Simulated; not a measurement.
# K2TiF6, PBE +U: a self-consistent calculation at fixed positions

Program: an electronic-structure code (development build), plane waves with its own PAW datasets. The cell matches entry 2010891 of the Crystallography Open Database, at 1.040 times its volume per atom.

## Input

Lengths are in Å, energies in eV and positions fractional. Keys for the starting density, mixing and convergence are left out.

```yaml
crystal:
  lattice:
    - [5.81087797, 0.0, 0.0]
    - [-2.90543898, 5.03236581, 0.0]
    - [0.0, 0.0, 4.72487175]
  atoms:
    - { symbol: K, position: [0.33333, 0.66667, 0.69254] }
    - { symbol: K, position: [0.66667, 0.33333, 0.30746] }
    - { symbol: Ti, position: [0.0, 0.0, 0.0] }
    - { symbol: F, position: [0.15549, 0.31099, 0.22237] }
    - { symbol: F, position: [0.68901, 0.8445, 0.22237] }
    - { symbol: F, position: [0.1555, 0.84451, 0.22237] }
    - { symbol: F, position: [0.31099, 0.15549, 0.77763] }
    - { symbol: F, position: [0.8445, 0.68901, 0.77763] }
    - { symbol: F, position: [0.84451, 0.1555, 0.77763] }
kpoints:
  mp_grid: { grid: [4, 4, 4], shift: [0.0, 0.0, 0.5] }
magnetization:
  spin_polarized: true
scf:
  occupations: { method: cold, width: 0.0402 }
hamiltonian:
  pseudopotentials: { kind: paw }
  xc: pbe
  hubbard:
    projectors: all-electron-ortho-atomic
    sites: [{ species: Ti, l: d, u_eff: 5.75 }]
basis:
  ecutwfc: 420
```

## Result

- Free energy: -10433.6218 eV per cell, -1159.2913 eV per atom (its zero depends on the PAW datasets)
- Energy extrapolated to zero smearing: -10433.6218 eV per cell
- Valence electrons: 72
- k-points at the start of the run: 10
- Spin: collinear, with every site's spin moment under 0.01 μB

Electrons near each atom are the smooth valence density's integral over a sphere (radii in Å: K 1.40, Ti 1.40, F 0.96). The spheres may overlap, only waves up to 11 Å⁻¹ are summed, and the values aren't ionic charges.

| Atom | Electrons |
|---|---|
| K 1 | 7.80 |
| K 2 | 7.80 |
| Ti 3 | 12.18 |
| F 4 | 6.74 |
| F 5 | 6.74 |
| F 6 | 6.74 |
| F 7 | 6.74 |
| F 8 | 6.74 |
| F 9 | 6.74 |

Eigenvalues of the Hubbard occupation matrices (spin up; spin down):

- Ti 3 3d: 0.14 0.14 0.14 0.26 0.26; 0.14 0.14 0.14 0.26 0.26

Long-wave Fourier components of the smooth valence density, as its integral over the cell times exp(-iG·r), in electrons:

| h k l | d, Å | Re | Im |
|---|---|---|---|
| 1 -1 0 | 5.032 | 12.1 | 0.00 |
| 0 1 0 | 5.032 | 12.1 | 0.00 |
| 1 0 0 | 5.032 | 12.1 | 0.00 |
| 0 0 1 | 4.725 | 11.0 | 0.00 |
| 1 -1 1 | 3.445 | 10.5 | 0.00 |
| 1 -1 -1 | 3.445 | 11.9 | 0.00 |
| 0 1 1 | 3.445 | 10.5 | 0.00 |
| 0 1 -1 | 3.445 | 11.9 | 0.00 |
| 1 0 1 | 3.445 | 11.9 | 0.00 |
| 1 0 -1 | 3.445 | 10.5 | 0.00 |
| 1 1 0 | 2.905 | 6.27 | 0.00 |
| 1 -2 0 | 2.905 | 6.27 | 0.00 |
| 2 -1 0 | 2.905 | 6.27 | 0.00 |
| 2 -2 0 | 2.516 | -12.7 | 0.00 |

This state isn't known to be the ground state.
